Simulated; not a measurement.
# KBF6, HSE06: a self-consistent calculation at fixed positions

Program: an electronic-structure code (development build), plane waves with its own PAW datasets. The cell is a known structure type with other elements put in, at an estimated volume. It was generated, and needn't be a real material.

## Input

Lengths are in Å, energies in eV and positions fractional. Keys for the starting density, mixing and convergence are left out.

```yaml
crystal:
  lattice:
    - [2.667715, 4.620618, 0.0]
    - [-2.667715, 4.620618, 0.0]
    - [0.0, -3.080412, 4.870055]
  atoms:
    - { symbol: K, position: [0.5, 0.5, 0.5] }
    - { symbol: B, position: [0.0, 0.0, 0.0] }
    - { symbol: F, position: [0.22, 0.63, 0.775] }
    - { symbol: F, position: [0.925, 0.22, 0.775] }
    - { symbol: F, position: [0.63, 0.925, 0.775] }
    - { symbol: F, position: [0.78, 0.37, 0.225] }
    - { symbol: F, position: [0.075, 0.78, 0.225] }
    - { symbol: F, position: [0.37, 0.075, 0.225] }
kpoints:
  mp_grid: { grid: [3, 3, 2], shift: [0, 0, 0] }
magnetization:
  spin_polarized: false
scf:
  occupations: { method: fermi_dirac }
hamiltonian:
  pseudopotentials: { kind: paw }
  xc: hse06
basis:
  ecutwfc: 420
```

## Result

The hybrid ran on the mesh above. Its free energy and density were then corrected to a 4×4×4 mesh, by adding the change that a PBE run showed between the two meshes.

- Free energy: -6532.0074 eV per cell, -816.5009 eV per atom (its zero depends on the PAW datasets)
- Valence electrons: 54
- k-points at the start of the run: 10
- Spin: not polarised

Electrons near each atom are the smooth valence density's integral over a sphere (radii in Å: K 1.40, B 1.15, F 0.96). The spheres may overlap, only waves up to 11 Å⁻¹ are summed, and the values aren't ionic charges.

| Atom | Electrons |
|---|---|
| K 1 | 8.05 |
| B 2 | 1.92 |
| F 3 | 6.53 |
| F 4 | 6.53 |
| F 5 | 6.53 |
| F 6 | 6.53 |
| F 7 | 6.53 |
| F 8 | 6.53 |

Long-wave Fourier components of the smooth valence density, as its integral over the cell times exp(-iG·r), in electrons:

| h k l | d, Å | Re | Im |
|---|---|---|---|
| 0 0 1 | 4.870 | 0.81 | 0.00 |
| 0 1 0 | 4.405 | -0.12 | 0.00 |
| 1 0 0 | 4.405 | -0.12 | 0.00 |
| 1 1 -1 | 4.405 | -0.12 | 0.00 |
| 0 1 -1 | 3.905 | 10.6 | 0.00 |
| 1 0 -1 | 3.905 | 10.6 | 0.00 |
| 1 1 0 | 3.905 | 10.6 | 0.00 |
| 0 1 1 | 2.865 | 4.14 | 0.00 |
| 1 0 1 | 2.865 | 4.14 | 0.00 |
| 1 1 -2 | 2.865 | 4.14 | 0.00 |
| 1 -1 0 | 2.668 | -8.92 | 0.00 |
| 2 1 -1 | 2.668 | -8.92 | 0.00 |
| 1 2 -1 | 2.668 | -8.92 | 0.00 |
| 0 1 -2 | 2.470 | -6.63 | 0.00 |

This state isn't known to be the ground state.
